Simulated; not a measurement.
# Pb2Ag2Br2O2, a composed functional: a self-consistent calculation at fixed positions

Program: an electronic-structure code (development build), plane waves with its own PAW datasets. The cell is strained, with displaced atoms. It was generated, and needn't be a real material.

## Input

Lengths are in Å, energies in eV and positions fractional. Keys for the starting density, mixing and convergence are left out.

```yaml
crystal:
  lattice:
    - [3.881867, -0.003883, -0.001118]
    - [-0.003883, 3.874205, 0.00089]
    - [-0.00311, 0.002475, 10.730864]
  atoms:
    - { symbol: Pb, position: [0.255574, 0.220435, 0.901938] }
    - { symbol: Pb, position: [0.737569, 0.761009, 0.116309] }
    - { symbol: Ag, position: [0.241227, 0.261342, 0.331886] }
    - { symbol: Ag, position: [0.791125, 0.727718, 0.666863] }
    - { symbol: Br, position: [0.251531, 0.283125, 0.598962] }
    - { symbol: Br, position: [0.757912, 0.771874, 0.399465] }
    - { symbol: O, position: [0.750783, 0.251368, 0.996112] }
    - { symbol: O, position: [0.250423, 0.706938, 0.99937] }
kpoints:
  mp_grid: { grid: [3, 3, 1], shift: [0, 0, 0] }
magnetization:
  spin_polarized: false
scf:
  occupations: { method: fermi_dirac }
hamiltonian:
  pseudopotentials: { kind: paw }
  xc:
    exchange: hjs_pbesol
    correlation: pbesol
    exx: { coeff: 0.307, omega: 0.193 }
basis:
  ecutwfc: 420
```

## Result

The hybrid ran on the mesh above. Its free energy and density were then corrected to a 5×5×2 mesh, by adding the change that a PBEsol run showed between the two meshes.

- Free energy: -45347.1027 eV per cell, -5668.3878 eV per atom (its zero depends on the PAW datasets)
- Valence electrons: 92
- k-points at the start of the run: 5
- Spin: not polarised

Electrons near each atom are the smooth valence density's integral over a sphere (radii in Å: Pb 1.40, Ag 1.40, Br 1.40, O 0.95). The spheres may overlap, only waves up to 11 Å⁻¹ are summed, and the values aren't ionic charges.

| Atom | Electrons |
|---|---|
| Pb 1 | 12.18 |
| Pb 2 | 12.00 |
| Ag 3 | 17.89 |
| Ag 4 | 17.91 |
| Br 5 | 6.16 |
| Br 6 | 6.14 |
| O 7 | 5.73 |
| O 8 | 5.73 |

Long-wave Fourier components of the smooth valence density, as its integral over the cell times exp(-iG·r), in electrons:

| h k l | d, Å | Re | Im |
|---|---|---|---|
| 0 0 1 | 10.731 | 3.59 | -1.08 |
| 0 0 2 | 5.365 | 2.58 | -0.31 |
| 1 0 0 | 3.882 | 3.72 | -0.52 |
| 0 1 0 | 3.874 | -2.43 | -0.12 |
| 1 0 -1 | 3.651 | 5.57 | -3.13 |
| 1 0 1 | 3.650 | -11.7 | 2.13 |
| 0 1 1 | 3.644 | -6.76 | -1.83 |
| 0 1 -1 | 3.643 | 11.0 | 0.29 |
| 0 0 3 | 3.577 | 32.8 | 2.14 |
| 1 0 -2 | 3.146 | -33.5 | 0.34 |
| 1 0 2 | 3.144 | 29.1 | -3.17 |
| 0 1 2 | 3.142 | 32.4 | 0.99 |
| 0 1 -2 | 3.140 | -31.4 | -4.35 |
| 1 -1 0 | 2.745 | 32.4 | -1.82 |

This state isn't known to be the ground state.
